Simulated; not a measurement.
# Sr2H2I2, a composed functional: a self-consistent calculation at fixed positions

Program: an electronic-structure code (development build), plane waves with its own PAW datasets. The cell is strained, with displaced atoms. It was generated, and needn't be a real material.

## Input

Lengths are in Å, energies in eV and positions fractional. Keys for the starting density, mixing and convergence are left out.

```yaml
crystal:
  lattice:
    - [4.31971, 0.007121, -0.020086]
    - [0.007121, 4.232706, -0.105803]
    - [-0.03883, -0.204538, 8.539833]
  atoms:
    - { symbol: Sr, position: [0.9915, 0.505238, 0.193708] }
    - { symbol: Sr, position: [0.492548, 0.001469, 0.79973] }
    - { symbol: H, position: [0.01712, 0.975249, 0.004775] }
    - { symbol: H, position: [0.512109, 0.511621, 0.020017] }
    - { symbol: I, position: [0.97855, 0.474085, 0.701955] }
    - { symbol: I, position: [0.540306, 0.027909, 0.283954] }
kpoints:
  mp_grid: { grid: [4, 4, 2], shift: [0.5, 0.0, 0.0] }
magnetization:
  spin_polarized: false
scf:
  occupations: { method: methfessel_paxton, width: 0.1023 }
  lower_state_search: "off"
hamiltonian:
  pseudopotentials: { kind: paw }
  xc: { exchange: { rpw86: 0.67, pbe: 0.33 }, correlation: pbe }
basis:
  ecutwfc: 420
```

## Result

- Free energy: -22272.6670 eV per cell, -3712.1112 eV per atom (its zero depends on the PAW datasets)
- Energy extrapolated to zero smearing: -22272.6670 eV per cell
- Valence electrons: 56
- k-points at the start of the run: 16
- Spin: not polarised

Electrons near each atom are the smooth valence density's integral over a sphere (radii in Å: Sr 1.40, H 0.66, I 1.40). The spheres may overlap, only waves up to 11 Å⁻¹ are summed, and the values aren't ionic charges.

| Atom | Electrons |
|---|---|
| Sr 1 | 8.07 |
| Sr 2 | 8.02 |
| H 3 | 0.62 |
| H 4 | 0.62 |
| I 5 | 15.22 |
| I 6 | 15.23 |

Long-wave Fourier components of the smooth valence density, as its integral over the cell times exp(-iG·r), in electrons:

| h k l | d, Å | Re | Im |
|---|---|---|---|
| 0 0 1 | 8.532 | -0.18 | -0.44 |
| 1 0 0 | 4.320 | 0.31 | 5.05 |
| 0 0 2 | 4.266 | -30.4 | -2.67 |
| 0 1 0 | 4.229 | -0.04 | -3.99 |
| 1 0 -1 | 3.868 | -2.85 | -13.2 |
| 0 1 -1 | 3.865 | 0.73 | 13.3 |
| 1 0 1 | 3.840 | 1.16 | 10.9 |
| 0 1 1 | 3.717 | 0.82 | -10.5 |
| 0 1 -2 | 3.079 | -1.04 | -13.0 |
| 1 0 -2 | 3.049 | 0.91 | 12.1 |
| 1 1 0 | 3.026 | -26.7 | 0.90 |
| 1 0 2 | 3.022 | 0.93 | -19.0 |
| 1 -1 0 | 3.017 | -27.9 | 0.21 |
| 0 1 2 | 2.933 | -1.10 | 18.4 |

This state isn't known to be the ground state.
